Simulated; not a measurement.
# Sn4Pd4Sm4, r2SCAN: a self-consistent calculation at fixed positions

Program: an electronic-structure code (development build), plane waves with its own PAW datasets. The cell is a slab in vacuum. It was generated, and needn't be a real material.

## Input

Lengths are in Å, energies in eV and positions fractional. Keys for the starting density, mixing and convergence are left out.

```yaml
crystal:
  lattice:
    - [7.466789, 0.0, 0.0]
    - [0.023209, 4.528682, 0.0]
    - [0.0, 0.0, 24.33140531]
  atoms:
    - { symbol: Sn, position: [0.313955, 0.257686, 0.59192012] }
    - { symbol: Sn, position: [0.259806, 0.681633, 0.41147629] }
    - { symbol: Sn, position: [0.839968, 0.273377, 0.46960022] }
    - { symbol: Sn, position: [0.72855, 0.721594, 0.64527756] }
    - { symbol: Pd, position: [0.239277, 0.332137, 0.48333723] }
    - { symbol: Pd, position: [0.310631, 0.746145, 0.65065725] }
    - { symbol: Pd, position: [0.7547, 0.301685, 0.58603711] }
    - { symbol: Pd, position: [0.813234, 0.741676, 0.42226642] }
    - { symbol: Sm, position: [0.019418, 0.269649, 0.34934275] }
    - { symbol: Sm, position: [0.477283, 0.815401, 0.5341781] }
    - { symbol: Sm, position: [0.533558, 0.207236, 0.39259625] }
    - { symbol: Sm, position: [0.02877, 0.75299, 0.55504142] }
kpoints:
  mp_grid: { grid: [3, 4, 1], shift: [0.0, 0.5, 0.0] }
magnetization:
  spin_polarized: false
scf:
  occupations: { method: fermi_dirac }
hamiltonian:
  pseudopotentials: { kind: paw }
  xc: r2scan
efield:
  axis: 3
  dipole_correction: true
basis:
  ecutwfc: 500
```

## Result

- Free energy: -85112.0627 eV per cell, -7092.6719 eV per atom (its zero depends on the PAW datasets)
- Energy extrapolated to zero smearing: -85111.7000 eV per cell
- Valence electrons: 192
- k-points at the start of the run: 6
- Spin: not polarised

Electrons near each atom are the smooth valence density's integral over a sphere (radii in Å: Sn 1.40, Pd 1.40, Sm 1.40). The spheres may overlap, only waves up to 11 Å⁻¹ are summed, and the values aren't ionic charges.

| Atom | Electrons |
|---|---|
| Sn 1 | 12.45 |
| Sn 2 | 12.52 |
| Sn 3 | 12.48 |
| Sn 4 | 12.26 |
| Pd 5 | 17.49 |
| Pd 6 | 17.20 |
| Pd 7 | 17.37 |
| Pd 8 | 17.40 |
| Sm 9 | 13.68 |
| Sm 10 | 13.75 |
| Sm 11 | 13.72 |
| Sm 12 | 13.70 |

Long-wave Fourier components of the smooth valence density, as the integral over the cell of the density times exp(-iG·r), in electrons:

| h k l | d, Å | Re | Im |
|---|---|---|---|
| 0 0 1 | 24.331 | -157 | 8.11 |
| 0 0 2 | 12.166 | 74.3 | -8.80 |
| 0 0 3 | 8.111 | 4.64 | 1.39 |
| 1 0 0 | 7.467 | 1.27 | -4.41 |
| 1 0 1 | 7.138 | 1.76 | -10.6 |
| 1 0 -1 | 7.138 | -4.27 | 16.7 |
| 1 0 2 | 6.364 | -2.17 | 14.4 |
| 1 0 -2 | 6.364 | 6.03 | -16.4 |
| 0 0 4 | 6.083 | -42.1 | 7.31 |
| 1 0 3 | 5.493 | -1.11 | -2.81 |
| 1 0 -3 | 5.493 | -7.33 | 6.91 |
| 0 0 5 | 4.866 | 36.4 | -9.38 |
| 1 0 4 | 4.716 | 5.33 | -14.5 |
| 1 0 -4 | 4.716 | 8.97 | -1.24 |

This state isn't known to be the ground state. Spin polarisation was switched off, and a magnetic state may lie much lower.
